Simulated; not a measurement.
# O12Ni2Mo2Sr4, PBE +U: a self-consistent calculation at fixed positions

Program: an electronic-structure code (development build), plane waves with its own PAW datasets. The cell matches entry 4031530 of the Crystallography Open Database, at 1.050 times its volume per atom.

## Input

Lengths are in Å, energies in eV and positions fractional. Keys for the starting density, mixing and convergence are left out.

```yaml
crystal:
  lattice:
    - [0.0, 0.0, 8.02450499]
    - [5.64004336, 0.0, 0.0]
    - [0.0, 5.64004336, 0.0]
  atoms:
    - { symbol: O, position: [0.2426, 0.0, 0.0] }
    - { symbol: O, position: [0.7426, 0.5, 0.5] }
    - { symbol: O, position: [0.2574, 0.5, 0.5] }
    - { symbol: O, position: [0.7574, 0.0, 0.0] }
    - { symbol: Ni, position: [0.0, 0.5, 0.5] }
    - { symbol: Ni, position: [0.5, 0.0, 0.0] }
    - { symbol: Mo, position: [0.0, 0.0, 0.0] }
    - { symbol: Mo, position: [0.5, 0.5, 0.5] }
    - { symbol: Sr, position: [0.25, 0.0, 0.5] }
    - { symbol: Sr, position: [0.75, 0.5, 0.0] }
    - { symbol: Sr, position: [0.25, 0.5, 0.0] }
    - { symbol: Sr, position: [0.75, 0.0, 0.5] }
    - { symbol: O, position: [0.0, 0.2689, 0.2187] }
    - { symbol: O, position: [0.5, 0.7689, 0.7187] }
    - { symbol: O, position: [0.0, 0.7813, 0.2689] }
    - { symbol: O, position: [0.5, 0.2813, 0.7689] }
    - { symbol: O, position: [0.0, 0.7311, 0.7813] }
    - { symbol: O, position: [0.5, 0.2311, 0.2813] }
    - { symbol: O, position: [0.0, 0.2187, 0.7311] }
    - { symbol: O, position: [0.5, 0.7187, 0.2311] }
kpoints:
  mp_grid: { grid: [3, 3, 3], shift: [0.5, 0.5, 0.5] }
magnetization:
  spin_polarized: true
scf:
  occupations: { method: fermi_dirac, width: 0.0191 }
hamiltonian:
  pseudopotentials: { kind: paw }
  xc: pbe
  hubbard:
    projectors: all-electron-ortho-atomic
    sites:
      - { species: Mo, l: d, u_eff: 3.99 }
      - { species: Ni, l: d, u_eff: 4.7 }
basis:
  ecutwfc: 420
```

## Result

- Free energy: -42580.4553 eV per cell, -2129.0228 eV per atom (its zero depends on the PAW datasets)
- Energy extrapolated to zero smearing: -42580.4553 eV per cell
- Valence electrons: 176
- k-points at the start of the run: 14 (the crystal's symmetry wasn't imposed)
- Spin: collinear
- Total spin moment of the cell: about 0.0 μB

Electrons near each atom are the smooth valence density's integral over a sphere (radii in Å: O 0.95, Ni 1.38, Mo 1.40, Sr 1.40). The spheres may overlap, only waves up to 11 Å⁻¹ are summed, and the values aren't ionic charges. The spin moments are the program's own, from other spheres that don't overlap.

| Atom | Electrons | Spin moment, μB |
|---|---|---|
| O 1 | 5.71 | 0.04 |
| O 2 | 5.71 | -0.04 |
| O 3 | 5.71 | -0.04 |
| O 4 | 5.71 | 0.04 |
| Ni 5 | 17.63 | -1.69 |
| Ni 6 | 17.63 | 1.69 |
| Mo 7 | 13.40 | -0.01 |
| Mo 8 | 13.40 | 0.01 |
| Sr 9 | 8.00 | 0.00 |
| Sr 10 | 8.00 | 0.00 |
| Sr 11 | 8.00 | 0.00 |
| Sr 12 | 8.00 | 0.00 |
| O 13 | 5.71 | -0.04 |
| O 14 | 5.71 | 0.04 |
| O 15 | 5.71 | -0.04 |
| O 16 | 5.71 | 0.04 |
| O 17 | 5.71 | -0.04 |
| O 18 | 5.71 | 0.04 |
| O 19 | 5.71 | -0.04 |
| O 20 | 5.71 | 0.04 |

Long-wave Fourier components of the smooth valence density, as its integral over the cell times exp(-iG·r), in electrons:

| h k l | d, Å | Re | Im |
|---|---|---|---|
| 1 0 1 | 4.614 | -7.94 | 0.00 |
| 1 0 -1 | 4.614 | -7.94 | 0.00 |
| 1 1 0 | 4.614 | -7.94 | 0.00 |
| 1 -1 0 | 4.614 | -7.94 | 0.00 |
| 2 0 0 | 4.012 | 45.1 | 0.00 |
| 0 1 1 | 3.988 | 44.0 | 0.00 |
| 0 1 -1 | 3.988 | 44.0 | 0.00 |
| 2 1 1 | 2.829 | 39.2 | 0.00 |
| 2 1 -1 | 2.829 | 39.2 | 0.00 |
| 2 -1 1 | 2.829 | 39.2 | 0.00 |
| 2 -1 -1 | 2.829 | 39.2 | 0.00 |
| 0 0 2 | 2.820 | 41.7 | 0.00 |
| 0 2 0 | 2.820 | 41.7 | 0.00 |
| 3 0 1 | 2.417 | -13.4 | 0.00 |

This state isn't known to be the ground state.
